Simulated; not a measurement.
# B2Os3Si, PBE: a self-consistent calculation at fixed positions

Program: an electronic-structure code (development build), plane waves with its own PAW datasets. The cell is a known structure type with other elements put in, at an estimated volume. It was generated, and needn't be a real material.

## Input

Lengths are in Å, energies in eV and positions fractional. Keys for the starting density, mixing and convergence are left out.

```yaml
crystal:
  lattice:
    - [5.207191, 0.0, 0.0]
    - [-2.603595, 4.509561, 0.0]
    - [0.0, 0.0, 2.924809]
  atoms:
    - { symbol: B, position: [0.3333, 0.6667, 0.0] }
    - { symbol: B, position: [0.6666, 0.3333, 0.0] }
    - { symbol: Os, position: [0.5, 0.0, 0.5] }
    - { symbol: Os, position: [0.5, 0.5, 0.5] }
    - { symbol: Os, position: [0.0, 0.5, 0.5] }
    - { symbol: Si, position: [0.0, 0.0, 0.0] }
kpoints:
  mp_grid: { grid: [4, 4, 6], shift: [0.0, 0.0, 0.0] }
magnetization:
  spin_polarized: false
scf:
  occupations: { method: cold, width: 0.0347 }
  lower_state_search: "off"
hamiltonian:
  pseudopotentials: { kind: paw }
  xc: pbe
basis:
  ecutwfc: 420
```

## Result

- Free energy: -35097.4449 eV per cell, -5849.5742 eV per atom (its zero depends on the PAW datasets)
- Energy extrapolated to zero smearing: -35097.4446 eV per cell
- Valence electrons: 58
- k-points at the start of the run: 28
- Spin: not polarised

Electrons near each atom are the smooth valence density's integral over a sphere (radii in Å: B 1.15, Os 1.40, Si 1.40). The spheres may overlap, only waves up to 11 Å⁻¹ are summed, and the values aren't ionic charges.

| Atom | Electrons |
|---|---|
| B 1 | 3.82 |
| B 2 | 3.82 |
| Os 3 | 15.61 |
| Os 4 | 15.61 |
| Os 5 | 15.61 |
| Si 6 | 3.05 |

Long-wave Fourier components of the smooth valence density, as its integral over the cell times exp(-iG·r), in electrons:

| h k l | d, Å | Re | Im |
|---|---|---|---|
| 0 1 0 | 4.510 | -12.2 | 0.00 |
| 1 0 0 | 4.510 | -12.2 | 0.00 |
| 1 -1 0 | 4.510 | -12.2 | 0.00 |
| 0 0 1 | 2.925 | -22.9 | 0.00 |
| 1 1 0 | 2.604 | -5.00 | 0.00 |
| 1 -2 0 | 2.604 | -5.00 | 0.00 |
| 2 -1 0 | 2.604 | -5.00 | 0.00 |
| 0 1 1 | 2.454 | 6.56 | 0.00 |
| 0 1 -1 | 2.454 | 6.56 | 0.00 |
| 1 0 1 | 2.454 | 6.56 | 0.00 |
| 1 0 -1 | 2.454 | 6.56 | 0.00 |
| 1 -1 1 | 2.454 | 6.56 | 0.00 |
| 1 -1 -1 | 2.454 | 6.56 | 0.00 |
| 0 2 0 | 2.255 | 18.2 | 0.00 |

This state isn't known to be the ground state.
